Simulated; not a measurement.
# Se4Cr2Ni, PBE with spin-orbit coupling: a self-consistent calculation at fixed positions

Program: an electronic-structure code (development build), plane waves with its own PAW datasets. The cell is a known structure type with other elements put in, at an estimated volume. It was generated, and needn't be a real material.

## Input

Lengths are in Å, energies in eV and positions fractional. Keys for the starting density, mixing and convergence are left out.

```yaml
crystal:
  lattice:
    - [0.0, 3.651586, 0.0]
    - [6.163196, -1.825793, 0.0]
    - [2.986093, 0.0, -5.531886]
  atoms:
    - { symbol: Se, position: [0.118, 0.236, 0.545] }
    - { symbol: Se, position: [0.882, 0.764, 0.455] }
    - { symbol: Se, position: [0.634, 0.268, 0.019] }
    - { symbol: Se, position: [0.366, 0.732, 0.981] }
    - { symbol: Cr, position: [0.734, 0.468, 0.288], spin: 3, spin_axis: [-0.69995, -0.61652, 0.36051] }
    - { symbol: Cr, position: [0.266, 0.532, 0.712], spin: 3, spin_axis: [-0.69995, -0.61652, 0.36051] }
    - { symbol: Ni, position: [0.0, 0.0, 0.0], spin: 2, spin_axis: [-0.69995, -0.61652, 0.36051] }
kpoints:
  mp_grid: { grid: [5, 4, 3], shift: [0.5, 0.5, 0.5] }
magnetization:
  noncollinear: true
  spin_orbit: true
scf:
  occupations: { method: fermi_dirac }
hamiltonian:
  pseudopotentials: { kind: paw_fr }
  xc: pbe
basis:
  ecutwfc: 420
```

## Result

- Free energy: -34475.6498 eV per cell, -4925.0928 eV per atom (its zero depends on the PAW datasets)
- Energy extrapolated to zero smearing: -34475.5922 eV per cell
- Valence electrons: 110
- k-points at the start of the run: 30
- Spin: spinor wavefunctions
- Total spin moment of the cell: about (-4.4, -0.1, 1.5) μB

Electrons near each atom are the smooth valence density's integral over a sphere (radii in Å: Se 1.40, Cr 1.40, Ni 1.38). The spheres may overlap, only waves up to 11 Å⁻¹ are summed, and the values aren't ionic charges. The spin moments are the program's own, under a smooth weight round each atom that overlaps its neighbours', so an atom can show some of a neighbour's spin and they needn't add up to the total.

| Atom | Electrons | Spin moment (x, y, z), μB |
|---|---|---|
| Se 1 | 15.19 | 0.04, 0.00, -0.01 |
| Se 2 | 15.19 | 0.04, 0.00, -0.01 |
| Se 3 | 15.14 | 0.06, 0.00, -0.02 |
| Se 4 | 15.14 | 0.06, 0.00, -0.02 |
| Cr 5 | 13.46 | -2.34, -0.05, 0.79 |
| Cr 6 | 13.46 | -2.34, -0.05, 0.79 |
| Ni 7 | 17.66 | 0.51, 0.01, -0.15 |

Long-wave Fourier components of the smooth valence density, as its integral over the cell times exp(-iG·r), in electrons:

| h k l | d, Å | Re | Im |
|---|---|---|---|
| 0 0 1 | 5.532 | 11.5 | 0.00 |
| 0 1 0 | 5.423 | -8.13 | 0.00 |
| 0 1 1 | 5.345 | 16.2 | 0.00 |
| 1 0 0 | 3.461 | 14.1 | 0.00 |
| 1 -1 0 | 3.461 | 14.1 | 0.00 |
| 0 1 -1 | 3.189 | 14.3 | 0.00 |
| 1 0 1 | 3.157 | 8.55 | 0.00 |
| 1 -1 -1 | 3.157 | 8.55 | 0.00 |
| 0 1 2 | 3.141 | 14.4 | 0.00 |
| 0 2 1 | 3.081 | 18.0 | 0.00 |
| 0 0 2 | 2.766 | 34.7 | 0.00 |
| 1 0 -1 | 2.752 | -37.3 | 0.00 |
| 1 -1 1 | 2.752 | -37.3 | 0.00 |
| 0 2 0 | 2.712 | -10.7 | 0.00 |

This state isn't known to be the ground state.
